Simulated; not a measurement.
# W2Fe2Ba4O12, PBE +U: a self-consistent calculation at fixed positions

Program: an electronic-structure code (development build), plane waves with its own PAW datasets. The cell is a known structure type with other elements put in, at an estimated volume. It was generated, and needn't be a real material.

## Input

Lengths are in Å, energies in eV and positions fractional. Keys for the starting density, mixing and convergence are left out.

```yaml
crystal:
  lattice:
    - [0.0, 4.04526617, 4.04526617]
    - [8.09053234, 0.0, 8.09053234]
    - [4.04526617, 4.04526617, 0.0]
  atoms:
    - { symbol: W, position: [0.0, 0.0, 0.0], spin: 1.0 }
    - { symbol: W, position: [0.0, 0.5, 0.0], spin: -1.0 }
    - { symbol: Fe, position: [0.5, 0.25, 0.5], spin: 4.0 }
    - { symbol: Fe, position: [0.5, 0.75, 0.5], spin: -4.0 }
    - { symbol: Ba, position: [0.25, 0.125, 0.25] }
    - { symbol: Ba, position: [0.25, 0.625, 0.25] }
    - { symbol: Ba, position: [0.75, 0.375, 0.75] }
    - { symbol: Ba, position: [0.75, 0.875, 0.75] }
    - { symbol: O, position: [0.77, 0.115, 0.23] }
    - { symbol: O, position: [0.77, 0.615, 0.23] }
    - { symbol: O, position: [0.23, 0.385, 0.23] }
    - { symbol: O, position: [0.23, 0.885, 0.23] }
    - { symbol: O, position: [0.23, 0.385, 0.77] }
    - { symbol: O, position: [0.23, 0.885, 0.77] }
    - { symbol: O, position: [0.77, 0.115, 0.77] }
    - { symbol: O, position: [0.77, 0.615, 0.77] }
    - { symbol: O, position: [0.23, 0.115, 0.77] }
    - { symbol: O, position: [0.23, 0.615, 0.77] }
    - { symbol: O, position: [0.77, 0.385, 0.23] }
    - { symbol: O, position: [0.77, 0.885, 0.23] }
kpoints:
  mp_grid: { grid: [4, 2, 4], shift: [0.0, 0.0, 0.0] }
magnetization:
  spin_polarized: true
scf:
  occupations: { method: fermi_dirac }
hamiltonian:
  pseudopotentials: { kind: paw }
  xc: pbe
  hubbard:
    projectors: all-electron-ortho-atomic
    sites:
      - { species: Fe, l: d, u_eff: 6.16 }
      - { species: W, l: d, u_eff: 2.1 }
      - { species: O, l: p, u_eff: 2.83 }
total_charge: 2
basis:
  ecutwfc: 420
```

## Result

- Free energy: -60356.5434 eV per cell, -3017.8272 eV per atom (its zero depends on the PAW datasets)
- Energy extrapolated to zero smearing: -60356.5434 eV per cell
- Valence electrons: 170
- k-points at the start of the run: 20 (the crystal's symmetry wasn't imposed)
- Spin: collinear
- Total spin moment of the cell: about 0.0 μB

Electrons near each atom are the smooth valence density's integral over a sphere (radii in Å: W 1.40, Fe 1.40, Ba 1.40, O 0.95). The spheres may overlap, only waves up to 11 Å⁻¹ are summed, and the values aren't ionic charges. The spin moments are the program's own, from other spheres that don't overlap.

| Atom | Electrons | Spin moment, μB |
|---|---|---|
| W 1 | 14.01 | 0.00 |
| W 2 | 14.01 | 0.00 |
| Fe 3 | 14.76 | 4.21 |
| Fe 4 | 14.76 | -4.21 |
| Ba 5 | 7.37 | 0.00 |
| Ba 6 | 7.37 | 0.00 |
| Ba 7 | 7.37 | 0.00 |
| Ba 8 | 7.37 | 0.00 |
| O 9 | 5.80 | 0.06 |
| O 10 | 5.80 | -0.06 |
| O 11 | 5.80 | 0.06 |
| O 12 | 5.80 | -0.06 |
| O 13 | 5.80 | 0.06 |
| O 14 | 5.80 | -0.06 |
| O 15 | 5.80 | 0.06 |
| O 16 | 5.80 | -0.06 |
| O 17 | 5.80 | 0.06 |
| O 18 | 5.80 | -0.06 |
| O 19 | 5.80 | 0.06 |
| O 20 | 5.80 | -0.06 |

Long-wave Fourier components of the smooth valence density, as its integral over the cell times exp(-iG·r), in electrons:

| h k l | d, Å | Re | Im |
|---|---|---|---|
| 0 0 1 | 4.671 | 1.83 | 0.00 |
| 0 2 0 | 4.671 | 1.83 | 0.00 |
| 1 0 0 | 4.671 | 1.83 | 0.00 |
| 1 2 1 | 4.671 | 1.83 | 0.00 |
| 0 2 1 | 4.045 | 43.7 | 0.00 |
| 1 0 1 | 4.045 | 43.7 | 0.00 |
| 1 2 0 | 4.045 | 43.7 | 0.00 |
| 1 4 1 | 2.860 | 30.8 | 0.00 |
| 2 2 1 | 2.860 | 30.8 | 0.00 |
| 0 2 -1 | 2.860 | 30.8 | 0.00 |
| 1 0 -1 | 2.860 | 30.8 | 0.00 |
| 1 2 2 | 2.860 | 30.8 | 0.00 |
| 1 -2 0 | 2.860 | 30.8 | 0.00 |
| 0 2 2 | 2.439 | -10.4 | 0.00 |

This state isn't known to be the ground state.
